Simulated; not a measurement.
# Ge3Yb3Ag3, PBE: a self-consistent calculation at fixed positions

Program: an electronic-structure code (development build), plane waves with its own PAW datasets. The cell is strained, with displaced atoms. It was generated, and needn't be a real material.

## Input

Lengths are in Å, energies in eV and positions fractional. Keys for the starting density, mixing and convergence are left out.

```yaml
crystal:
  lattice:
    - [7.038974, -0.112664, 0.043347]
    - [-3.617057, 6.166898, 0.050261]
    - [0.025438, 0.048746, 4.10272]
  atoms:
    - { symbol: Ge, position: [0.049587, 0.031135, 0.97375] }
    - { symbol: Yb, position: [0.614803, 0.985326, 0.011038] }
    - { symbol: Yb, position: [0.45382, 0.457623, 0.040095] }
    - { symbol: Yb, position: [0.013598, 0.587334, 0.064785] }
    - { symbol: Ge, position: [0.348345, 0.683033, 0.523354] }
    - { symbol: Ge, position: [0.658051, 0.324302, 0.466885] }
    - { symbol: Ag, position: [0.217928, 0.974891, 0.499225] }
    - { symbol: Ag, position: [0.758976, 0.740051, 0.567723] }
    - { symbol: Ag, position: [0.964932, 0.292948, 0.492409] }
kpoints:
  mp_grid: { grid: [3, 3, 5], shift: [0.5, 0.0, 0.0] }
magnetization:
  spin_polarized: false
scf:
  occupations: { method: fermi_dirac }
  lower_state_search: "off"
hamiltonian:
  pseudopotentials: { kind: paw }
  xc: pbe
basis:
  ecutwfc: 420
```

## Result

- Free energy: -77044.0265 eV per cell, -8560.4474 eV per atom (its zero depends on the PAW datasets)
- Energy extrapolated to zero smearing: -77043.8229 eV per cell
- Valence electrons: 171
- k-points at the start of the run: 23
- Spin: not polarised

Electrons near each atom are the smooth valence density's integral over a sphere (radii in Å: Ge 1.40, Yb 1.40, Ag 1.40). The spheres may overlap, only waves up to 11 Å⁻¹ are summed, and the values aren't ionic charges.

| Atom | Electrons |
|---|---|
| Ge 1 | 13.07 |
| Yb 2 | 22.11 |
| Yb 3 | 22.16 |
| Yb 4 | 22.21 |
| Ge 5 | 13.18 |
| Ge 6 | 13.29 |
| Ag 7 | 18.28 |
| Ag 8 | 18.27 |
| Ag 9 | 18.35 |

Long-wave Fourier components of the smooth valence density, as its integral over the cell times exp(-iG·r), in electrons:

| h k l | d, Å | Re | Im |
|---|---|---|---|
| 1 -1 0 | 6.183 | -3.10 | 1.02 |
| 0 1 0 | 6.107 | -4.94 | 8.62 |
| 1 0 0 | 6.013 | 3.44 | 6.64 |
| 0 0 1 | 4.102 | 0.22 | -7.12 |
| 1 -2 0 | 3.574 | -1.49 | -2.37 |
| 2 -1 0 | 3.518 | -22.5 | -13.8 |
| 1 1 0 | 3.476 | 6.71 | -2.54 |
| 0 1 1 | 3.443 | -9.78 | 12.7 |
| 1 0 1 | 3.425 | -12.1 | -0.22 |
| 1 -1 -1 | 3.419 | 8.43 | -2.85 |
| 1 -1 1 | 3.417 | 0.54 | 18.5 |
| 0 1 -1 | 3.368 | 3.64 | -8.91 |
| 1 0 -1 | 3.353 | -5.87 | 0.30 |
| 2 -2 0 | 3.092 | 18.1 | -19.8 |

This state isn't known to be the ground state.
